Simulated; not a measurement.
# Li5O5Y, r2SCAN: a self-consistent calculation at fixed positions

Program: an electronic-structure code (development build), plane waves with its own PAW datasets. The cell is a known structure type with other elements put in, at an estimated volume. It was generated, and needn't be a real material.

## Input

Lengths are in Å, energies in eV and positions fractional. Keys for the starting density, mixing and convergence are left out.

```yaml
crystal:
  lattice:
    - [0.0, 3.99917, 0.0]
    - [4.880514, -1.999585, 0.0]
    - [1.896705, 0.0, -5.495978]
  atoms:
    - { symbol: Li, position: [0.307, 0.614, 0.853] }
    - { symbol: Li, position: [0.693, 0.386, 0.147] }
    - { symbol: O, position: [0.1426, 0.2852, 0.1736] }
    - { symbol: O, position: [0.8574, 0.7148, 0.8264] }
    - { symbol: "Y", position: [0.0, 0.0, 0.0] }
    - { symbol: O, position: [0.1576, 0.3152, 0.686] }
    - { symbol: O, position: [0.8424, 0.6848, 0.314] }
    - { symbol: Li, position: [0.0, 0.0, 0.5] }
    - { symbol: Li, position: [0.286, 0.572, 0.346] }
    - { symbol: Li, position: [0.714, 0.428, 0.654] }
    - { symbol: O, position: [0.5, 0.0, 0.0] }
kpoints:
  mp_grid: { grid: [5, 4, 4], shift: [0.0, 0.5, 0.0] }
magnetization:
  spin_polarized: false
scf:
  occupations: { method: cold, width: 0.0147 }
  lower_state_search: "off"
hamiltonian:
  pseudopotentials: { kind: paw }
  xc: r2scan
basis:
  ecutwfc: 500
```

## Result

- Free energy: -7734.8151 eV per cell, -703.1650 eV per atom (its zero depends on the PAW datasets)
- Energy extrapolated to zero smearing: -7734.8150 eV per cell
- Valence electrons: 56
- k-points at the start of the run: 40
- Spin: not polarised

Electrons near each atom are the smooth valence density's integral over a sphere (radii in Å: Li 1.40, O 0.95, Y 1.40). The spheres may overlap, only waves up to 11 Å⁻¹ are summed, and the values aren't ionic charges.

| Atom | Electrons |
|---|---|
| Li 1 | 3.51 |
| Li 2 | 3.51 |
| O 3 | 5.75 |
| O 4 | 5.75 |
| Y 5 | 10.44 |
| O 6 | 5.72 |
| O 7 | 5.72 |
| Li 8 | 3.38 |
| Li 9 | 3.52 |
| Li 10 | 3.52 |
| O 11 | 5.75 |

Long-wave Fourier components of the smooth valence density, as its integral over the cell times exp(-iG·r), in electrons:

| h k l | d, Å | Re | Im |
|---|---|---|---|
| 0 0 1 | 5.496 | 12.7 | 0.00 |
| 0 1 0 | 4.614 | 0.98 | 0.00 |
| 0 1 1 | 4.289 | 10.4 | 0.00 |
| 1 0 0 | 3.669 | 13.2 | 0.00 |
| 1 -1 0 | 3.669 | 13.2 | 0.00 |
| 1 0 1 | 3.253 | -0.13 | 0.00 |
| 1 -1 -1 | 3.253 | -0.14 | 0.00 |
| 0 1 -1 | 3.074 | 9.86 | 0.00 |
| 1 0 -1 | 2.884 | -1.38 | 0.00 |
| 1 -1 1 | 2.884 | -1.38 | 0.00 |
| 0 1 2 | 2.796 | -0.13 | 0.00 |
| 0 0 2 | 2.748 | -2.38 | 0.00 |
| 1 1 1 | 2.479 | -2.08 | 0.00 |
| 1 -2 -1 | 2.479 | -2.08 | 0.00 |

This state isn't known to be the ground state.
